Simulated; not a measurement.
# Tl4Se4, PBE: a self-consistent calculation at fixed positions

Program: an electronic-structure code (development build), plane waves with its own PAW datasets. The cell is a slab in vacuum. It was generated, and needn't be a real material.

## Input

Lengths are in Å, energies in eV and positions fractional. Keys for the starting density, mixing and convergence are left out.

```yaml
crystal:
  lattice:
    - [6.629756, 0.0, 0.0]
    - [2.815898, -5.902514, 0.0]
    - [0.0, 0.0, 20.12743314]
  atoms:
    - { symbol: Tl, position: [0.59729, 0.428846, 0.4462196] }
    - { symbol: Tl, position: [0.134626, 0.856519, 0.44993913] }
    - { symbol: Tl, position: [0.863459, 0.65994, 0.57547766] }
    - { symbol: Tl, position: [0.388073, 0.151564, 0.59308854] }
    - { symbol: Se, position: [0.25404, 0.593013, 0.59011073] }
    - { symbol: Se, position: [0.116903, 0.430856, 0.40691146] }
    - { symbol: Se, position: [0.899884, 0.241445, 0.58363729] }
    - { symbol: Se, position: [0.583133, 0.8766, 0.48785865] }
kpoints:
  mp_grid: { grid: [3, 3, 1], shift: [0.5, 0.0, 0.0] }
magnetization:
  spin_polarized: false
scf:
  occupations: { method: fermi_dirac }
hamiltonian:
  pseudopotentials: { kind: paw }
  xc: pbe
basis:
  ecutwfc: 420
```

## Result

- Free energy: -67651.9200 eV per cell, -8456.4900 eV per atom (its zero depends on the PAW datasets)
- Energy extrapolated to zero smearing: -67651.8091 eV per cell
- Valence electrons: 116
- k-points at the start of the run: 5
- Spin: not polarised

Electrons near each atom are the smooth valence density's integral over a sphere (radii in Å: Tl 1.40, Se 1.40). The spheres may overlap, only waves up to 11 Å⁻¹ are summed, and the values aren't ionic charges.

| Atom | Electrons |
|---|---|
| Tl 1 | 11.15 |
| Tl 2 | 11.18 |
| Tl 3 | 11.41 |
| Tl 4 | 11.25 |
| Se 5 | 15.01 |
| Se 6 | 14.72 |
| Se 7 | 14.85 |
| Se 8 | 14.97 |

Long-wave Fourier components of the smooth valence density, as its integral over the cell times exp(-iG·r), in electrons:

| h k l | d, Å | Re | Im |
|---|---|---|---|
| 0 0 1 | 20.127 | -102 | 11.2 |
| 0 0 2 | 10.064 | 66.4 | -17.1 |
| 0 0 3 | 6.709 | -21.7 | 15.0 |
| 1 0 0 | 5.984 | 6.81 | -9.21 |
| 0 1 0 | 5.902 | -16.6 | 1.49 |
| 1 0 1 | 5.736 | -5.84 | 6.18 |
| 1 0 -1 | 5.736 | -2.58 | 6.06 |
| 0 1 1 | 5.664 | 14.8 | -1.10 |
| 0 1 -1 | 5.664 | 10.6 | -5.79 |
| 1 1 0 | 5.569 | -9.91 | 4.24 |
| 1 1 1 | 5.367 | 7.23 | -2.00 |
| 1 1 -1 | 5.367 | 9.38 | -3.30 |
| 1 0 2 | 5.143 | 0.47 | 0.47 |
| 1 0 -2 | 5.143 | -5.68 | 2.89 |

This state isn't known to be the ground state.
